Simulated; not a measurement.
# Cd2Ge2Li4S8, r2SCAN: a self-consistent calculation at fixed positions

Program: an electronic-structure code (development build), plane waves with its own PAW datasets. The cell is strained, with displaced atoms. It was generated, and needn't be a real material.

## Input

Lengths are in Å, energies in eV and positions fractional. Keys for the starting density, mixing and convergence are left out.

```yaml
crystal:
  lattice:
    - [7.912127, -0.181262, 0.122844]
    - [-0.160469, 6.755105, -0.134691]
    - [0.101115, -0.125233, 6.550519]
  atoms:
    - { symbol: Cd, position: [0.991453, 0.852056, 0.374295] }
    - { symbol: Cd, position: [0.504959, 0.132981, 0.871837] }
    - { symbol: Ge, position: [0.49397, 0.832024, 0.385134] }
    - { symbol: Ge, position: [0.993643, 0.17378, 0.882447] }
    - { symbol: Li, position: [0.7551, 0.664533, 0.874222] }
    - { symbol: Li, position: [0.746303, 0.336834, 0.376439] }
    - { symbol: Li, position: [0.25474, 0.666171, 0.877527] }
    - { symbol: Li, position: [0.258924, 0.32279, 0.378307] }
    - { symbol: S, position: [0.007655, 0.856573, 0.771375] }
    - { symbol: S, position: [0.500798, 0.142203, 0.253254] }
    - { symbol: S, position: [0.727765, 0.656544, 0.250234] }
    - { symbol: S, position: [0.775282, 0.333197, 0.7463] }
    - { symbol: S, position: [0.271204, 0.677757, 0.256871] }
    - { symbol: S, position: [0.238383, 0.319572, 0.753418] }
    - { symbol: S, position: [0.497678, 0.805044, 0.714327] }
    - { symbol: S, position: [0.000163, 0.196264, 0.228322] }
kpoints:
  mp_grid: { grid: [3, 3, 3], shift: [0.5, 0.0, 0.5] }
magnetization:
  spin_polarized: false
scf:
  occupations: { method: fermi_dirac }
  lower_state_search: "off"
hamiltonian:
  pseudopotentials: { kind: paw }
  xc: r2scan
basis:
  ecutwfc: 500
```

## Result

- Free energy: -33224.7174 eV per cell, -2076.5448 eV per atom (its zero depends on the PAW datasets)
- Energy extrapolated to zero smearing: -33224.7174 eV per cell
- Valence electrons: 128
- k-points at the start of the run: 14
- Spin: not polarised

Electrons near each atom are the smooth valence density's integral over a sphere (radii in Å: Cd 1.40, Ge 1.40, Li 1.40, S 1.32). The spheres may overlap, only waves up to 11 Å⁻¹ are summed, and the values aren't ionic charges.

| Atom | Electrons |
|---|---|
| Cd 1 | 18.66 |
| Cd 2 | 18.75 |
| Ge 3 | 13.24 |
| Ge 4 | 13.14 |
| Li 5 | 2.82 |
| Li 6 | 2.90 |
| Li 7 | 2.81 |
| Li 8 | 2.80 |
| S 9 | 5.38 |
| S 10 | 5.39 |
| S 11 | 5.34 |
| S 12 | 5.35 |
| S 13 | 5.41 |
| S 14 | 5.35 |
| S 15 | 5.50 |
| S 16 | 5.39 |

Long-wave Fourier components of the smooth valence density, as the integral over the cell of the density times exp(-iG·r), in electrons:

| h k l | d, Å | Re | Im |
|---|---|---|---|
| 1 0 0 | 7.903 | -0.42 | 1.22 |
| 0 1 0 | 6.746 | 30.1 | 0.57 |
| 0 0 1 | 6.545 | -0.48 | 0.22 |
| 1 -1 0 | 5.251 | -2.20 | -2.47 |
| 1 0 1 | 5.115 | -3.62 | -5.62 |
| 1 1 0 | 5.019 | -0.78 | 1.85 |
| 1 0 -1 | 4.969 | -3.67 | 6.30 |
| 0 1 -1 | 4.789 | -26.2 | -29.6 |
| 0 1 1 | 4.611 | 27.1 | -27.4 |
| 1 -1 1 | 4.198 | -6.91 | -6.18 |
| 1 1 -1 | 4.001 | -5.15 | 5.61 |
| 1 -1 -1 | 4.001 | -4.88 | 7.07 |
| 1 1 1 | 3.965 | -4.33 | -5.50 |
| 2 0 0 | 3.951 | 44.3 | 3.12 |

This state isn't known to be the ground state.
